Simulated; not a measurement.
# Na2F2Hg, r2SCAN: a self-consistent calculation at fixed positions

Program: an electronic-structure code (development build), plane waves with its own PAW datasets. The cell is disordered. It was generated, and needn't be a real material.

## Input

Lengths are in Å, energies in eV and positions fractional. Keys for the starting density, mixing and convergence are left out.

```yaml
crystal:
  lattice:
    - [4.821714, -0.78847, -0.628089]
    - [0.65135, 3.93823, 0.300422]
    - [-0.251211, 0.862151, 4.418107]
  atoms:
    - { symbol: Na, position: [0.088237, 0.101008, 0.334219] }
    - { symbol: Na, position: [0.626714, 0.61116, 0.47337] }
    - { symbol: F, position: [0.336802, 0.588268, 0.962335] }
    - { symbol: F, position: [0.000704, 0.890029, 0.873802] }
    - { symbol: Hg, position: [0.453396, 0.102252, 0.91396] }
kpoints:
  mp_grid: { grid: [4, 5, 4], shift: [0.0, 0.5, 0.5] }
magnetization:
  spin_polarized: false
scf:
  occupations: { method: gaussian, width: 0.0344 }
  lower_state_search: "off"
hamiltonian:
  pseudopotentials: { kind: paw }
  xc: r2scan
basis:
  ecutwfc: 500
```

## Result

- Free energy: -18423.7323 eV per cell, -3684.7465 eV per atom (its zero depends on the PAW datasets)
- Energy extrapolated to zero smearing: -18423.7320 eV per cell
- Valence electrons: 52
- k-points at the start of the run: 40
- Spin: not polarised

Electrons near each atom are the smooth valence density's integral over a sphere (radii in Å: Na 1.40, F 0.96, Hg 1.40). The spheres may overlap, only waves up to 11 Å⁻¹ are summed, and the values aren't ionic charges.

| Atom | Electrons |
|---|---|
| Na 1 | 8.28 |
| Na 2 | 8.32 |
| F 3 | 6.80 |
| F 4 | 6.71 |
| Hg 5 | 18.80 |

Long-wave Fourier components of the smooth valence density, as its integral over the cell times exp(-iG·r), in electrons:

| h k l | d, Å | Re | Im |
|---|---|---|---|
| 1 0 0 | 4.811 | -11.5 | -8.71 |
| 0 0 1 | 4.260 | 12.9 | 6.50 |
| 0 1 0 | 3.869 | 11.8 | -1.52 |
| 1 0 -1 | 3.596 | -9.42 | -3.68 |
| 0 1 1 | 3.319 | 8.04 | 0.04 |
| 1 1 0 | 3.088 | 0.34 | -2.28 |
| 1 -1 0 | 2.947 | 10.0 | -8.09 |
| 1 -1 -1 | 2.909 | -19.7 | 2.33 |
| 1 0 1 | 2.895 | -6.50 | -17.1 |
| 1 1 1 | 2.583 | -14.1 | 13.2 |
| 0 1 -1 | 2.556 | 10.1 | -5.49 |
| 1 1 -1 | 2.424 | 7.33 | 19.3 |
| 2 0 0 | 2.405 | 13.7 | -1.73 |
| 2 0 -1 | 2.319 | 16.1 | 12.2 |

This state isn't known to be the ground state.
